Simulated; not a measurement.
# B4Sm2, a composed functional: a self-consistent calculation at fixed positions

Program: an electronic-structure code (development build), plane waves with its own PAW datasets. The cell is a known structure type with other elements put in, at an estimated volume. It was generated, and needn't be a real material.

## Input

Lengths are in Å, energies in eV and positions fractional. Keys for the starting density, mixing and convergence are left out.

```yaml
crystal:
  lattice:
    - [0.0, 3.583419, 0.0]
    - [3.583419, 0.0, 0.0]
    - [1.79171, 1.79171, -5.911889]
  atoms:
    - { symbol: B, position: [0.4167, 0.4167, 0.1666] }
    - { symbol: B, position: [0.1667, 0.6667, 0.6666] }
    - { symbol: B, position: [0.3333, 0.8333, 0.3334] }
    - { symbol: B, position: [0.5833, 0.5833, 0.8334] }
    - { symbol: Sm, position: [0.0, 0.0, 0.0] }
    - { symbol: Sm, position: [0.75, 0.25, 0.5] }
kpoints:
  mp_grid: { grid: [5, 5, 3], shift: [0.0, 0.0, 0.0] }
magnetization:
  spin_polarized: false
scf:
  occupations: { method: fermi_dirac }
  lower_state_search: "off"
hamiltonian:
  pseudopotentials: { kind: paw }
  xc: { exchange: { pbe: 0.35, rpw86: 0.65 }, correlation: lyp }
basis:
  ecutwfc: 420
```

## Result

- Free energy: -17176.3542 eV per cell, -2862.7257 eV per atom (its zero depends on the PAW datasets)
- Energy extrapolated to zero smearing: -17175.8891 eV per cell
- Valence electrons: 44
- k-points at the start of the run: 24
- Spin: not polarised

Electrons near each atom are the smooth valence density's integral over a sphere (radii in Å: B 1.15, Sm 1.40). The spheres may overlap, only waves up to 11 Å⁻¹ are summed, and the values aren't ionic charges.

| Atom | Electrons |
|---|---|
| B 1 | 2.84 |
| B 2 | 2.84 |
| B 3 | 2.84 |
| B 4 | 2.84 |
| Sm 5 | 13.92 |
| Sm 6 | 13.92 |

Long-wave Fourier components of the smooth valence density, as its integral over the cell times exp(-iG·r), in electrons:

| h k l | d, Å | Re | Im |
|---|---|---|---|
| 0 1 0 | 3.429 | 6.84 | -6.84 |
| 0 1 1 | 3.429 | 6.84 | 6.84 |
| 1 0 0 | 3.429 | 6.84 | 6.84 |
| 1 0 1 | 3.429 | 6.84 | -6.84 |
| 0 0 2 | 2.956 | 14.1 | 0.00 |
| 0 1 2 | 2.651 | 7.50 | -7.50 |
| 0 1 -1 | 2.651 | 7.50 | 7.50 |
| 1 0 2 | 2.651 | 7.50 | 7.50 |
| 1 0 -1 | 2.651 | 7.50 | -7.50 |
| 1 -1 1 | 2.329 | 14.5 | 0.00 |
| 1 -1 -1 | 2.329 | 14.5 | 0.00 |
| 1 1 0 | 2.329 | 14.5 | 0.00 |
| 1 1 2 | 2.329 | 14.5 | 0.00 |
| 0 1 3 | 1.974 | 5.73 | 5.73 |

A later search on this cell and these settings reached a state 5.5 meV per atom lower, so the state above isn't the ground state.
